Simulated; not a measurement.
# ReO6Zr2Ca, PBE +U: a self-consistent calculation at fixed positions

Program: an electronic-structure code (development build), plane waves with its own PAW datasets. The cell is a known structure type with other elements put in, at an estimated volume. It was generated, and needn't be a real material.

## Input

Lengths are in Å, energies in eV and positions fractional. Keys for the starting density, mixing and convergence are left out.

```yaml
crystal:
  lattice:
    - [0.0, 3.80938106, 3.80938106]
    - [3.80938106, 0.0, 3.80938106]
    - [3.80938106, 3.80938106, 0.0]
  atoms:
    - { symbol: Re, position: [0.0, 0.0, 0.0] }
    - { symbol: O, position: [0.767, 0.233, 0.233] }
    - { symbol: O, position: [0.233, 0.767, 0.233] }
    - { symbol: O, position: [0.233, 0.767, 0.767] }
    - { symbol: O, position: [0.767, 0.233, 0.767] }
    - { symbol: O, position: [0.233, 0.233, 0.767] }
    - { symbol: O, position: [0.767, 0.767, 0.233] }
    - { symbol: Zr, position: [0.25, 0.25, 0.25] }
    - { symbol: Zr, position: [0.75, 0.75, 0.75] }
    - { symbol: Ca, position: [0.5, 0.5, 0.5] }
kpoints:
  mp_grid: { grid: [4, 4, 4], shift: [0.0, 0.0, 0.0] }
magnetization:
  spin_polarized: true
scf:
  occupations: { method: fermi_dirac, width: 0.0641 }
hamiltonian:
  pseudopotentials: { kind: paw }
  xc: pbe
  hubbard:
    projectors: all-electron-ortho-atomic
    sites: [{ species: Re, l: d, u: 2.82, j: 0.83 }]
    double_counting: amf
basis:
  ecutwfc: 420
```

## Result

- Free energy: -24454.7985 eV per cell, -2445.4799 eV per atom (its zero depends on the PAW datasets)
- Energy extrapolated to zero smearing: -24454.7637 eV per cell
- Valence electrons: 85
- k-points at the start of the run: 8
- Spin: collinear
- Total spin moment of the cell: about 1.6 μB

Electrons near each atom are the smooth valence density's integral over a sphere (radii in Å: Re 1.40, O 0.95, Zr 1.40, Ca 1.40). The spheres may overlap, only waves up to 11 Å⁻¹ are summed, and the values aren't ionic charges. The spin moments are the program's own, from other spheres that don't overlap.

| Atom | Electrons | Spin moment, μB |
|---|---|---|
| Re 1 | 16.91 | 0.15 |
| O 2 | 5.90 | 0.02 |
| O 3 | 5.90 | 0.02 |
| O 4 | 5.90 | 0.02 |
| O 5 | 5.90 | 0.02 |
| O 6 | 5.90 | 0.02 |
| O 7 | 5.90 | 0.02 |
| Zr 8 | 9.75 | 0.36 |
| Zr 9 | 9.75 | 0.36 |
| Ca 10 | 9.87 | 0.00 |

Eigenvalues of the Hubbard occupation matrices (spin up; spin down):

- Re 1 5d: 0.42 0.42 0.60 0.60 0.60; 0.42 0.42 0.50 0.50 0.50

Long-wave Fourier components of the smooth valence density, as its integral over the cell times exp(-iG·r), in electrons:

| h k l | d, Å | Re | Im |
|---|---|---|---|
| 0 0 1 | 4.399 | 6.78 | 0.00 |
| 0 1 0 | 4.399 | 6.78 | 0.00 |
| 1 0 0 | 4.399 | 6.78 | 0.00 |
| 1 1 1 | 4.399 | 6.78 | 0.00 |
| 0 1 1 | 3.809 | 12.4 | 0.00 |
| 1 0 1 | 3.809 | 12.4 | 0.00 |
| 1 1 0 | 3.809 | 12.4 | 0.00 |
| 1 2 1 | 2.694 | 14.8 | 0.00 |
| 2 1 1 | 2.694 | 14.8 | 0.00 |
| 0 1 -1 | 2.694 | 14.8 | 0.00 |
| 1 0 -1 | 2.694 | 14.8 | 0.00 |
| 1 1 2 | 2.694 | 14.8 | 0.00 |
| 1 -1 0 | 2.694 | 14.8 | 0.00 |
| 0 1 2 | 2.297 | 0.73 | 0.00 |

This state isn't known to be the ground state.
